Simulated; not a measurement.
# Tb4Sn2S10, PBEsol: a self-consistent calculation at fixed positions

Program: an electronic-structure code (development build), plane waves with its own PAW datasets. The cell is strained, with displaced atoms. It was generated, and needn't be a real material.

## Input

Lengths are in Å, energies in eV and positions fractional. Keys for the starting density, mixing and convergence are left out.

```yaml
crystal:
  lattice:
    - [7.588729, -0.029864, 0.082144]
    - [-0.043521, 11.343342, 0.063504]
    - [0.040509, 0.021489, 3.740584]
  atoms:
    - { symbol: Tb, position: [0.453055, 0.194756, 0.481811] }
    - { symbol: Tb, position: [0.526976, 0.826423, 0.472658] }
    - { symbol: Tb, position: [0.948876, 0.32007, 0.496904] }
    - { symbol: Tb, position: [0.048794, 0.69012, 0.499254] }
    - { symbol: Sn, position: [0.987433, 0.002734, 0.019904] }
    - { symbol: Sn, position: [0.476963, 0.49819, 0.039731] }
    - { symbol: S, position: [0.803413, 0.083246, 0.496959] }
    - { symbol: S, position: [0.172433, 0.913449, 0.472882] }
    - { symbol: S, position: [0.297549, 0.409331, 0.4653] }
    - { symbol: S, position: [0.647614, 0.610646, 0.504362] }
    - { symbol: S, position: [0.188771, 0.20478, 0.025032] }
    - { symbol: S, position: [0.806867, 0.8016, 0.993589] }
    - { symbol: S, position: [0.653604, 0.306313, 0.006564] }
    - { symbol: S, position: [0.331579, 0.688124, 0.973424] }
    - { symbol: S, position: [0.493925, 0.000433, 0.989095] }
    - { symbol: S, position: [0.003618, 0.511007, 0.95938] }
kpoints:
  mp_grid: { grid: [3, 2, 5], shift: [0.5, 0.0, 0.5] }
magnetization:
  spin_polarized: false
scf:
  occupations: { method: methfessel_paxton, width: 0.2006 }
  lower_state_search: "off"
hamiltonian:
  pseudopotentials: { kind: paw }
  xc: pbesol
basis:
  ecutwfc: 420
```

## Result

- Free energy: -60096.5069 eV per cell, -3756.0317 eV per atom (its zero depends on the PAW datasets)
- Energy extrapolated to zero smearing: -60096.3098 eV per cell
- Valence electrons: 164
- k-points at the start of the run: 16
- Spin: not polarised

Electrons near each atom are the smooth valence density's integral over a sphere (radii in Å: Tb 1.40, Sn 1.40, S 1.32). The spheres may overlap, only waves up to 11 Å⁻¹ are summed, and the values aren't ionic charges.

| Atom | Electrons |
|---|---|
| Tb 1 | 16.94 |
| Tb 2 | 16.94 |
| Tb 3 | 16.81 |
| Tb 4 | 16.87 |
| Sn 5 | 12.29 |
| Sn 6 | 12.42 |
| S 7 | 5.35 |
| S 8 | 5.37 |
| S 9 | 5.46 |
| S 10 | 5.32 |
| S 11 | 5.34 |
| S 12 | 5.31 |
| S 13 | 5.40 |
| S 14 | 5.41 |
| S 15 | 5.27 |
| S 16 | 5.27 |

Long-wave Fourier components of the smooth valence density, as the integral over the cell of the density times exp(-iG·r), in electrons:

| h k l | d, Å | Re | Im |
|---|---|---|---|
| 0 1 0 | 11.342 | 0.08 | 0.05 |
| 1 0 0 | 7.587 | -2.92 | -3.71 |
| 1 -1 0 | 6.330 | -2.48 | 2.81 |
| 1 1 0 | 6.283 | -0.83 | 4.22 |
| 0 2 0 | 5.671 | -18.2 | 3.24 |
| 1 -2 0 | 4.560 | 8.56 | 1.61 |
| 1 2 0 | 4.525 | -5.50 | -0.48 |
| 2 0 0 | 3.794 | 54.7 | 5.12 |
| 0 3 0 | 3.781 | 3.08 | 2.86 |
| 0 0 1 | 3.740 | -27.7 | -7.89 |
| 2 -1 0 | 3.606 | -20.5 | -2.35 |
| 2 1 0 | 3.589 | 20.5 | 1.31 |
| 0 1 1 | 3.564 | -1.72 | -1.30 |
| 0 1 -1 | 3.540 | 0.69 | 1.11 |

This state isn't known to be the ground state. Spin polarisation was switched off, and a magnetic state may lie much lower.
